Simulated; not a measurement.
# Hg3Se3As, a composed functional: a self-consistent calculation at fixed positions

Program: an electronic-structure code (development build), plane waves with its own PAW datasets. The cell is a known structure type with other elements put in, at an estimated volume. It was generated, and needn't be a real material.

## Input

Lengths are in Å, energies in eV and positions fractional. Keys for the starting density, mixing and convergence are left out.

```yaml
crystal:
  lattice:
    - [4.858025, 2.804779, 2.327786]
    - [-4.858025, 2.804779, 2.327786]
    - [0.0, -5.609567, 2.327786]
  atoms:
    - { symbol: Hg, position: [0.2052, 0.2052, 0.5896] }
    - { symbol: Hg, position: [0.5896, 0.2052, 0.2052] }
    - { symbol: Hg, position: [0.2052, 0.5896, 0.2052] }
    - { symbol: Se, position: [0.6532, 0.6532, 0.0376] }
    - { symbol: Se, position: [0.0376, 0.6532, 0.6532] }
    - { symbol: Se, position: [0.6532, 0.0376, 0.6532] }
    - { symbol: As, position: [0.745, 0.745, 0.745] }
kpoints:
  mp_grid: { grid: [4, 4, 4], shift: [0.0, 0.0, 0.0] }
magnetization:
  spin_polarized: false
scf:
  occupations: { method: fermi_dirac }
  lower_state_search: "off"
hamiltonian:
  pseudopotentials: { kind: paw }
  xc: { exchange: r2scan, correlation: pbe }
basis:
  ecutwfc: 500
```

## Result

- Free energy: -62772.3658 eV per cell, -8967.4808 eV per atom (its zero depends on the PAW datasets)
- Energy extrapolated to zero smearing: -62772.2975 eV per cell
- Valence electrons: 123
- k-points at the start of the run: 13
- Spin: not polarised

Electrons near each atom are the smooth valence density's integral over a sphere (radii in Å: Hg 1.40, Se 1.40, As 1.40). The spheres may overlap, only waves up to 11 Å⁻¹ are summed, and the values aren't ionic charges.

| Atom | Electrons |
|---|---|
| Hg 1 | 18.48 |
| Hg 2 | 18.48 |
| Hg 3 | 18.48 |
| Se 4 | 15.09 |
| Se 5 | 15.09 |
| Se 6 | 15.09 |
| As 7 | 14.62 |

Long-wave Fourier components of the smooth valence density, as its integral over the cell times exp(-iG·r), in electrons:

| h k l | d, Å | Re | Im |
|---|---|---|---|
| 0 0 1 | 5.374 | -7.66 | 8.82 |
| 0 1 0 | 5.374 | -7.66 | 8.82 |
| 1 0 0 | 5.374 | -7.66 | 8.82 |
| 0 1 -1 | 4.858 | -2.44 | 0.00 |
| 1 0 -1 | 4.858 | -2.44 | 0.00 |
| 1 -1 0 | 4.858 | -2.44 | 0.00 |
| 1 1 -1 | 3.604 | 3.58 | 21.6 |
| 1 -1 1 | 3.604 | 3.58 | 21.6 |
| 1 -1 -1 | 3.604 | 3.58 | -21.6 |
| 0 1 1 | 3.225 | -26.5 | 28.3 |
| 1 0 1 | 3.225 | -26.5 | 28.3 |
| 1 1 0 | 3.225 | -26.5 | 28.3 |
| 0 1 -2 | 2.894 | 3.64 | -4.06 |
| 0 2 -1 | 2.894 | 3.64 | 4.06 |

This state isn't known to be the ground state.
